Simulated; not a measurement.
# W, a composed functional: a self-consistent calculation at fixed positions

Program: an electronic-structure code (development build), plane waves with its own PAW datasets. The cell matches entry 9006520 of the Crystallography Open Database, at 0.966 times its volume per atom.

## Input

Lengths are in Å, energies in eV and positions fractional. Keys for the starting density, mixing and convergence are left out.

```yaml
crystal:
  lattice:
    - [-1.57921425, 1.57921425, 1.57921425]
    - [1.57921425, -1.57921425, 1.57921425]
    - [1.57921425, 1.57921425, -1.57921425]
  atoms:
    - { symbol: W, position: [0.0, 0.0, 0.0] }
kpoints:
  mp_grid: { grid: [8, 8, 8], shift: [0.5, 0.5, 0.5] }
magnetization:
  spin_polarized: false
scf:
  occupations: { method: fermi_dirac, width: 0.0183 }
  lower_state_search: "off"
hamiltonian:
  pseudopotentials: { kind: paw }
  xc: { exchange: pbe, correlation: lda }
basis:
  ecutwfc: 420
```

## Result

- Free energy: -10470.5396 eV per cell, -10470.5396 eV per atom (its zero depends on the PAW datasets)
- Energy extrapolated to zero smearing: -10470.5388 eV per cell
- Valence electrons: 14
- k-points at the start of the run: 26
- Spin: not polarised

Electrons near each atom are the smooth valence density's integral over a sphere (radii in Å: W 1.40). The spheres may overlap, only waves up to 11 Å⁻¹ are summed, and the values aren't ionic charges.

| Atom | Electrons |
|---|---|
| W 1 | 12.74 |

Long-wave Fourier components of the smooth valence density, as its integral over the cell times exp(-iG·r), in electrons:

| h k l | d, Å | Re | Im |
|---|---|---|---|
| 0 0 1 | 2.233 | 4.80 | 0.00 |
| 0 1 0 | 2.233 | 4.80 | 0.00 |
| 0 1 -1 | 2.233 | 4.80 | 0.00 |
| 1 0 0 | 2.233 | 4.80 | 0.00 |
| 1 0 -1 | 2.233 | 4.80 | 0.00 |
| 1 -1 0 | 2.233 | 4.80 | 0.00 |
| 1 1 -1 | 1.579 | 2.11 | 0.00 |
| 1 -1 1 | 1.579 | 2.11 | 0.00 |
| 1 -1 -1 | 1.579 | 2.11 | 0.00 |
| 0 1 1 | 1.289 | 0.98 | 0.00 |
| 0 1 -2 | 1.289 | 0.98 | 0.00 |
| 0 2 -1 | 1.289 | 0.98 | 0.00 |
| 1 0 1 | 1.289 | 0.98 | 0.00 |
| 1 0 -2 | 1.289 | 0.98 | 0.00 |

This state isn't known to be the ground state.
